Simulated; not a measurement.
# TbV2Si2, a composed functional: a self-consistent calculation at fixed positions

Program: an electronic-structure code (development build), plane waves with its own PAW datasets. The cell is a known structure type with other elements put in, at an estimated volume. It was generated, and needn't be a real material.

## Input

Lengths are in Å, energies in eV and positions fractional. Keys for the starting density, mixing and convergence are left out.

```yaml
crystal:
  lattice:
    - [2.1079448, 3.65106655, 0.0]
    - [-2.1079448, 3.65106655, 0.0]
    - [0.0, 0.0, 6.6462723]
  atoms:
    - { symbol: Tb, position: [0.0, 0.0, 0.0] }
    - { symbol: V, position: [0.3333, 0.3334, 0.6442] }
    - { symbol: V, position: [0.6667, 0.6666, 0.3558] }
    - { symbol: Si, position: [0.3333, 0.3334, 0.2602] }
    - { symbol: Si, position: [0.6667, 0.6666, 0.7398] }
kpoints:
  mp_grid: { grid: [5, 5, 3], shift: [0.0, 0.0, 0.0] }
magnetization:
  spin_polarized: false
scf:
  occupations: { method: cold, width: 0.0417 }
  lower_state_search: "off"
hamiltonian:
  pseudopotentials: { kind: paw }
  xc:
    exchange: { pbe: { weight: 1.0, kappa: 1.23, mu: 0.2428 } }
    correlation: { pbe: { weight: 1.0, beta: 0.0869 } }
basis:
  ecutwfc: 420
```

## Result

- Free energy: -17087.7700 eV per cell, -3417.5540 eV per atom (its zero depends on the PAW datasets)
- Energy extrapolated to zero smearing: -17087.7685 eV per cell
- Valence electrons: 53
- k-points at the start of the run: 24
- Spin: not polarised

Electrons near each atom are the smooth valence density's integral over a sphere (radii in Å: Tb 1.40, V 1.40, Si 1.40). The spheres may overlap, only waves up to 11 Å⁻¹ are summed, and the values aren't ionic charges.

| Atom | Electrons |
|---|---|
| Tb 1 | 16.84 |
| V 2 | 12.01 |
| V 3 | 12.01 |
| Si 4 | 3.52 |
| Si 5 | 3.52 |

Long-wave Fourier components of the smooth valence density, as its integral over the cell times exp(-iG·r), in electrons:

| h k l | d, Å | Re | Im |
|---|---|---|---|
| 0 0 1 | 6.646 | 1.98 | 0.00 |
| 0 1 0 | 3.651 | 2.10 | 0.00 |
| 1 0 0 | 3.651 | 2.12 | 0.00 |
| 1 1 0 | 3.651 | 2.12 | 0.00 |
| 0 0 2 | 3.323 | 5.47 | 0.00 |
| 0 1 1 | 3.200 | 27.1 | 0.00 |
| 0 1 -1 | 3.200 | 8.04 | 0.00 |
| 1 0 1 | 3.200 | 27.1 | 0.00 |
| 1 0 -1 | 3.200 | 8.03 | 0.00 |
| 1 1 1 | 3.200 | 8.03 | 0.00 |
| 1 1 -1 | 3.200 | 27.1 | 0.00 |
| 0 1 2 | 2.458 | 0.33 | 0.00 |
| 0 1 -2 | 2.458 | 23.5 | 0.00 |
| 1 0 2 | 2.458 | 0.33 | 0.00 |

A later search on this cell and these settings reached a state 8.9 meV per atom lower, so the state above isn't the ground state.
